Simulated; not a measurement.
# MnBr2, PBE: a self-consistent calculation at fixed positions

Program: an electronic-structure code (development build), plane waves with its own PAW datasets. The cell is a known structure type with other elements put in, then strained and with its atoms displaced. It was generated, and needn't be a real material.

## Input

Lengths are in Å, energies in eV and positions fractional. Keys for the starting density, mixing and convergence are left out.

```yaml
crystal:
  lattice:
    - [3.756326, 0.030088, -0.011278]
    - [-1.852106, 3.251896, 0.001504]
    - [-0.018275, -0.007738, 6.067285]
  atoms:
    - { symbol: Mn, position: [0.068372, 0.989789, 0.025331] }
    - { symbol: Br, position: [0.318967, 0.571942, 0.23396] }
    - { symbol: Br, position: [0.666699, 0.337263, 0.747978] }
kpoints:
  mp_grid: { grid: [6, 6, 3], shift: [0.5, 0.0, 0.5] }
magnetization:
  spin_polarized: false
scf:
  occupations: { method: fermi_dirac }
  lower_state_search: "off"
hamiltonian:
  pseudopotentials: { kind: paw }
  xc: pbe
basis:
  ecutwfc: 420
```

## Result

- Free energy: -9465.0252 eV per cell, -3155.0084 eV per atom (its zero depends on the PAW datasets)
- Energy extrapolated to zero smearing: -9464.9208 eV per cell
- Valence electrons: 29
- k-points at the start of the run: 54
- Spin: not polarised

Electrons near each atom are the smooth valence density's integral over a sphere (radii in Å: Mn 1.40, Br 1.40). The spheres may overlap, only waves up to 11 Å⁻¹ are summed, and the values aren't ionic charges.

| Atom | Electrons |
|---|---|
| Mn 1 | 14.29 |
| Br 2 | 6.17 |
| Br 3 | 6.03 |

Long-wave Fourier components of the smooth valence density, as its integral over the cell times exp(-iG·r), in electrons:

| h k l | d, Å | Re | Im |
|---|---|---|---|
| 0 0 1 | 6.067 | 13.8 | -2.05 |
| 1 0 0 | 3.279 | 6.88 | -4.70 |
| 0 1 0 | 3.267 | 6.22 | -0.70 |
| 1 -1 0 | 3.234 | 7.95 | -4.76 |
| 0 0 2 | 3.034 | 4.21 | -3.99 |
| 1 0 -1 | 2.892 | 14.3 | -2.76 |
| 0 1 -1 | 2.879 | 6.28 | 1.40 |
| 1 0 1 | 2.877 | 3.64 | -6.19 |
| 0 1 1 | 2.873 | 13.1 | 0.08 |
| 1 -1 -1 | 2.858 | 4.73 | -1.85 |
| 1 -1 1 | 2.849 | 12.7 | -7.04 |
| 1 0 -2 | 2.234 | 9.71 | -1.02 |
| 0 1 -2 | 2.226 | 9.45 | 3.44 |
| 0 1 2 | 2.220 | 9.79 | -1.37 |

This state isn't known to be the ground state.
